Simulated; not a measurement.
# PrSr11O12, PBE +U: a self-consistent calculation at fixed positions

Program: an electronic-structure code (development build), plane waves with its own PAW datasets. The cell is a crystal's, with a point defect. It was generated, and needn't be a real material.

## Input

Lengths are in Å, energies in eV and positions fractional. Keys for the starting density, mixing and convergence are left out.

```yaml
crystal:
  lattice:
    - [0.0, 5.12218232, 5.12218232]
    - [5.12218232, 0.0, 5.12218232]
    - [7.68327348, 7.68327348, 0.0]
  atoms:
    - { symbol: Pr, position: [0.0, 0.0, 0.0], spin: 2.0 }
    - { symbol: Sr, position: [0.0, 0.0, 0.333333333] }
    - { symbol: Sr, position: [0.0, 0.0, 0.666666667] }
    - { symbol: Sr, position: [0.0, 0.5, 0.0] }
    - { symbol: Sr, position: [0.0, 0.5, 0.333333333] }
    - { symbol: Sr, position: [0.0, 0.5, 0.666666667] }
    - { symbol: Sr, position: [0.5, 0.0, 0.0] }
    - { symbol: Sr, position: [0.5, 0.0, 0.333333333] }
    - { symbol: Sr, position: [0.5, 0.0, 0.666666667] }
    - { symbol: Sr, position: [0.5, 0.5, 0.0] }
    - { symbol: Sr, position: [0.5, 0.5, 0.333333333] }
    - { symbol: Sr, position: [0.5, 0.5, 0.666666667] }
    - { symbol: O, position: [0.25, 0.25, 0.166666667] }
    - { symbol: O, position: [0.25, 0.25, 0.5] }
    - { symbol: O, position: [0.25, 0.25, 0.833333333] }
    - { symbol: O, position: [0.25, 0.75, 0.166666667] }
    - { symbol: O, position: [0.25, 0.75, 0.5] }
    - { symbol: O, position: [0.25, 0.75, 0.833333333] }
    - { symbol: O, position: [0.75, 0.25, 0.166666667] }
    - { symbol: O, position: [0.75, 0.25, 0.5] }
    - { symbol: O, position: [0.75, 0.25, 0.833333333] }
    - { symbol: O, position: [0.75, 0.75, 0.166666667] }
    - { symbol: O, position: [0.75, 0.75, 0.5] }
    - { symbol: O, position: [0.75, 0.75, 0.833333333] }
kpoints:
  mp_grid: { grid: [3, 3, 2], shift: [0.5, 0.5, 0.0] }
magnetization:
  spin_polarized: true
scf:
  occupations: { method: fermi_dirac, width: 0.0321 }
hamiltonian:
  pseudopotentials: { kind: paw }
  xc: pbe
  hubbard:
    projectors: all-electron-ortho-atomic
    sites: [{ species: Pr, l: f, u_eff: 3.49 }]
basis:
  ecutwfc: 420
total_charge: 1
```

## Result

- Free energy: -52776.2901 eV per cell, -2199.0121 eV per atom (its zero depends on the PAW datasets)
- Energy extrapolated to zero smearing: -52776.2901 eV per cell
- Valence electrons: 194
- k-points at the start of the run: 8
- Spin: collinear
- Total spin moment of the cell: about 2.0 μB

Electrons near each atom are the smooth valence density's integral over a sphere (radii in Å: Pr 1.40, Sr 1.40, O 0.95). The spheres may overlap, only waves up to 11 Å⁻¹ are summed, and the values aren't ionic charges. The spin moments are the program's own, from other spheres that don't overlap.

| Atom | Electrons | Spin moment, μB |
|---|---|---|
| Pr 1 | 10.33 | 1.94 |
| Sr 2 | 8.15 | 0.00 |
| Sr 3 | 8.15 | 0.00 |
| Sr 4 | 8.16 | 0.00 |
| Sr 5 | 8.15 | 0.00 |
| Sr 6 | 8.15 | 0.00 |
| Sr 7 | 8.16 | 0.00 |
| Sr 8 | 8.15 | 0.00 |
| Sr 9 | 8.15 | 0.00 |
| Sr 10 | 8.16 | 0.00 |
| Sr 11 | 8.14 | 0.00 |
| Sr 12 | 8.14 | 0.00 |
| O 13 | 5.63 | 0.00 |
| O 14 | 5.63 | 0.00 |
| O 15 | 5.63 | -0.01 |
| O 16 | 5.63 | -0.01 |
| O 17 | 5.63 | 0.00 |
| O 18 | 5.63 | -0.01 |
| O 19 | 5.63 | -0.01 |
| O 20 | 5.63 | 0.00 |
| O 21 | 5.63 | -0.01 |
| O 22 | 5.63 | -0.01 |
| O 23 | 5.63 | 0.00 |
| O 24 | 5.63 | 0.00 |

Eigenvalues of the Hubbard occupation matrices (spin up; spin down):

- Pr 1 4f: 0.01 0.01 0.01 0.03 0.03 1.00 1.00; 0.00 0.01 0.01 0.01 0.02 0.02 0.02

Long-wave Fourier components of the smooth valence density, as its integral over the cell times exp(-iG·r), in electrons:

| h k l | d, Å | Re | Im |
|---|---|---|---|
| 0 0 1 | 8.872 | 2.46 | 0.00 |
| 1 1 1 | 6.273 | 2.21 | 0.00 |
| 0 1 1 | 5.915 | 2.08 | 0.00 |
| 1 0 1 | 5.915 | 2.08 | 0.00 |
| 0 1 0 | 5.915 | 2.18 | 0.00 |
| 1 0 0 | 5.915 | 2.18 | 0.00 |
| 1 1 0 | 5.122 | 1.83 | 0.00 |
| 1 1 2 | 5.122 | 2.01 | 0.00 |
| 0 0 2 | 4.436 | 1.85 | 0.00 |
| 0 1 -1 | 4.303 | 1.72 | 0.00 |
| 1 0 -1 | 4.303 | 1.72 | 0.00 |
| 0 1 2 | 4.303 | 1.55 | 0.00 |
| 1 0 2 | 4.303 | 1.55 | 0.00 |
| 1 1 3 | 3.622 | 1.37 | 0.00 |

This state isn't known to be the ground state. An open f shell has many self-consistent states, and a run often ends in a higher one.
